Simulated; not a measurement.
# Os2Si2Br, a composed functional: a self-consistent calculation at fixed positions

Program: an electronic-structure code (development build), plane waves with its own PAW datasets. The cell is a known structure type with other elements put in, at an estimated volume. It was generated, and needn't be a real material.

## Input

Lengths are in Å, energies in eV and positions fractional. Keys for the starting density, mixing and convergence are left out.

```yaml
crystal:
  lattice:
    - [0.0, 4.163317, 0.0]
    - [4.163317, 0.0, 0.0]
    - [2.081659, 2.081659, -4.987108]
  atoms:
    - { symbol: Os, position: [0.75, 0.25, 0.5] }
    - { symbol: Os, position: [0.25, 0.75, 0.5] }
    - { symbol: Si, position: [0.375, 0.375, 0.25] }
    - { symbol: Si, position: [0.625, 0.625, 0.75] }
    - { symbol: Br, position: [0.0, 0.0, 0.0] }
kpoints:
  mp_grid: { grid: [5, 5, 4], shift: [0.5, 0.5, 0.0] }
magnetization:
  spin_polarized: false
scf:
  occupations: { method: cold, width: 0.0274 }
  lower_state_search: "off"
hamiltonian:
  pseudopotentials: { kind: paw }
  xc: { exchange: r2scan, correlation: pbe }
basis:
  ecutwfc: 500
```

## Result

- Free energy: -26859.6806 eV per cell, -5371.9361 eV per atom (its zero depends on the PAW datasets)
- Energy extrapolated to zero smearing: -26859.6805 eV per cell
- Valence electrons: 47
- k-points at the start of the run: 33
- Spin: not polarised

Electrons near each atom are the smooth valence density's integral over a sphere (radii in Å: Os 1.40, Si 1.40, Br 1.40). The spheres may overlap, only waves up to 11 Å⁻¹ are summed, and the values aren't ionic charges.

| Atom | Electrons |
|---|---|
| Os 1 | 14.98 |
| Os 2 | 14.98 |
| Si 3 | 3.87 |
| Si 4 | 3.87 |
| Br 5 | 6.00 |

Long-wave Fourier components of the smooth valence density, as its integral over the cell times exp(-iG·r), in electrons:

| h k l | d, Å | Re | Im |
|---|---|---|---|
| 0 0 1 | 4.987 | -20.7 | 0.00 |
| 0 1 1 | 3.842 | 1.43 | 0.00 |
| 1 0 1 | 3.842 | 1.43 | 0.00 |
| 0 1 0 | 3.842 | 1.43 | 0.00 |
| 1 0 0 | 3.842 | 1.43 | 0.00 |
| 1 1 1 | 2.944 | -13.2 | 0.00 |
| 1 -1 0 | 2.944 | -13.2 | 0.00 |
| 0 1 2 | 2.598 | 3.13 | 0.00 |
| 1 0 2 | 2.598 | 3.13 | 0.00 |
| 0 1 -1 | 2.598 | 3.13 | 0.00 |
| 1 0 -1 | 2.598 | 3.13 | 0.00 |
| 1 1 2 | 2.535 | 16.8 | 0.00 |
| 1 1 0 | 2.535 | 16.8 | 0.00 |
| 1 -1 1 | 2.535 | 16.8 | 0.00 |

This state isn't known to be the ground state.
